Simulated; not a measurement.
# Si4Hf4Pt4, PBE: a self-consistent calculation at fixed positions

Program: an electronic-structure code (development build), plane waves with its own PAW datasets. The cell is a slab in vacuum. It was generated, and needn't be a real material.

## Input

Lengths are in Å, energies in eV and positions fractional. Keys for the starting density, mixing and convergence are left out.

```yaml
crystal:
  lattice:
    - [7.322434, 0.0, 0.0]
    - [0.500189, -7.520836, 0.0]
    - [0.0, 0.0, 12.760715]
  atoms:
    - { symbol: Si, position: [0.776547, 0.62271, 0.011601] }
    - { symbol: Si, position: [0.887537, 0.134154, 0.152089] }
    - { symbol: Si, position: [0.396802, 0.890562, 0.147515] }
    - { symbol: Si, position: [0.258993, 0.383231, 0.01906] }
    - { symbol: Hf, position: [0.230236, 0.197385, 0.205835] }
    - { symbol: Hf, position: [0.693165, 0.69746, 0.227373] }
    - { symbol: Hf, position: [0.604441, 0.334519, 0.074946] }
    - { symbol: Hf, position: [0.057675, 0.836269, 0.092009] }
    - { symbol: Pt, position: [0.307681, 0.579049, 0.178739] }
    - { symbol: Pt, position: [0.613518, 0.089372, 0.255236] }
    - { symbol: Pt, position: [0.689169, 0.947175, 0.04359] }
    - { symbol: Pt, position: [0.965885, 0.450057, 0.119472] }
kpoints:
  mp_grid: { grid: [3, 3, 1], shift: [0.5, 0.5, 0.0] }
magnetization:
  spin_polarized: false
scf:
  occupations: { method: fermi_dirac }
  lower_state_search: "off"
hamiltonian:
  pseudopotentials: { kind: paw }
  xc: pbe
basis:
  ecutwfc: 420
```

## Result

- Free energy: -115517.6279 eV per cell, -9626.4690 eV per atom (its zero depends on the PAW datasets)
- Energy extrapolated to zero smearing: -115517.4434 eV per cell
- Valence electrons: 192
- k-points at the start of the run: 5
- Spin: not polarised

Electrons near each atom are the smooth valence density's integral over a sphere (radii in Å: Si 1.40, Hf 1.40, Pt 1.40). The spheres may overlap, only waves up to 11 Å⁻¹ are summed, and the values aren't ionic charges.

| Atom | Electrons |
|---|---|
| Si 1 | 3.49 |
| Si 2 | 3.70 |
| Si 3 | 3.52 |
| Si 4 | 3.23 |
| Hf 5 | 23.88 |
| Hf 6 | 23.72 |
| Hf 7 | 23.89 |
| Hf 8 | 23.89 |
| Pt 9 | 16.95 |
| Pt 10 | 16.91 |
| Pt 11 | 17.00 |
| Pt 12 | 17.18 |

Long-wave Fourier components of the smooth valence density, as its integral over the cell times exp(-iG·r), in electrons:

| h k l | d, Å | Re | Im |
|---|---|---|---|
| 0 0 1 | 12.761 | 103 | -131 |
| 0 1 0 | 7.521 | -0.41 | -1.15 |
| 1 0 0 | 7.306 | -10.2 | 19.0 |
| 0 1 1 | 6.479 | -6.13 | 2.07 |
| 0 1 -1 | 6.479 | -2.83 | -0.38 |
| 0 0 2 | 6.380 | -26.3 | -102 |
| 1 0 1 | 6.340 | 9.70 | 22.5 |
| 1 0 -1 | 6.340 | 0.72 | 2.64 |
| 1 1 0 | 5.423 | -16.7 | 24.2 |
| 1 -1 0 | 5.075 | 13.0 | -11.5 |
| 1 1 1 | 4.991 | 15.3 | 42.8 |
| 1 1 -1 | 4.991 | 1.28 | 0.55 |
| 0 1 2 | 4.865 | 1.09 | 13.5 |
| 0 1 -2 | 4.865 | 0.24 | -10.2 |

This state isn't known to be the ground state.
